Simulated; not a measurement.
# As4Ta8, PBE: a self-consistent calculation at fixed positions

Program: an electronic-structure code (development build), plane waves with its own PAW datasets. The cell is a known structure type with other elements put in, then strained and with its atoms displaced. It was generated, and needn't be a real material.

## Input

Lengths are in Å, energies in eV and positions fractional. Keys for the starting density, mixing and convergence are left out.

```yaml
crystal:
  lattice:
    - [0.056714, 5.07285, -0.056256]
    - [-0.021372, -2.632269, 9.122288]
    - [4.67217, 2.585808, -0.024558]
  atoms:
    - { symbol: As, position: [0.151817, 0.244549, 0.976728] }
    - { symbol: As, position: [0.875878, 0.743057, 0.003908] }
    - { symbol: As, position: [0.113394, 0.250477, 0.506928] }
    - { symbol: As, position: [0.347139, 0.745654, 0.527394] }
    - { symbol: Ta, position: [0.812071, 0.993192, 0.328828] }
    - { symbol: Ta, position: [0.177804, 0.000435, 0.639263] }
    - { symbol: Ta, position: [0.437563, 0.494094, 0.159025] }
    - { symbol: Ta, position: [0.068702, 0.504168, 0.853527] }
    - { symbol: Ta, position: [0.425182, 0.839356, 0.992395] }
    - { symbol: Ta, position: [0.605691, 0.173611, 0.988435] }
    - { symbol: Ta, position: [0.805122, 0.649379, 0.524716] }
    - { symbol: Ta, position: [0.676236, 0.344957, 0.486995] }
kpoints:
  mp_grid: { grid: [4, 2, 4], shift: [0.5, 0.5, 0.5] }
magnetization:
  spin_polarized: false
scf:
  occupations: { method: fermi_dirac }
  lower_state_search: "off"
hamiltonian:
  pseudopotentials: { kind: paw }
  xc: pbe
basis:
  ecutwfc: 420
```

## Result

- Free energy: -98883.8349 eV per cell, -8240.3196 eV per atom (its zero depends on the PAW datasets)
- Energy extrapolated to zero smearing: -98883.6998 eV per cell
- Valence electrons: 164
- k-points at the start of the run: 16
- Spin: not polarised

Electrons near each atom are the smooth valence density's integral over a sphere (radii in Å: As 1.40, Ta 1.40). The spheres may overlap, only waves up to 11 Å⁻¹ are summed, and the values aren't ionic charges.

| Atom | Electrons |
|---|---|
| As 1 | 14.60 |
| As 2 | 14.65 |
| As 3 | 14.60 |
| As 4 | 14.63 |
| Ta 5 | 11.11 |
| Ta 6 | 11.12 |
| Ta 7 | 11.18 |
| Ta 8 | 11.21 |
| Ta 9 | 11.09 |
| Ta 10 | 11.19 |
| Ta 11 | 11.17 |
| Ta 12 | 11.19 |

Long-wave Fourier components of the smooth valence density, as its integral over the cell times exp(-iG·r), in electrons:

| h k l | d, Å | Re | Im |
|---|---|---|---|
| 0 1 0 | 9.092 | -2.47 | -0.40 |
| 0 0 1 | 4.643 | 0.47 | 4.52 |
| 0 2 0 | 4.546 | -27.1 | -0.99 |
| 1 -1 1 | 4.380 | 9.32 | -11.1 |
| 1 0 1 | 4.343 | 11.7 | 11.9 |
| 1 -1 0 | 4.306 | 8.78 | 6.19 |
| 1 0 0 | 4.267 | 8.70 | -7.85 |
| 0 1 1 | 4.138 | -2.01 | -0.50 |
| 0 1 -1 | 4.132 | 0.20 | 0.43 |
| 1 -2 1 | 3.641 | -8.12 | -6.49 |
| 1 -2 0 | 3.600 | -9.65 | 14.0 |
| 1 1 1 | 3.578 | -7.59 | 10.4 |
| 1 1 0 | 3.533 | -7.81 | -9.96 |
| 0 2 1 | 3.251 | 1.02 | -5.94 |

This state isn't known to be the ground state.
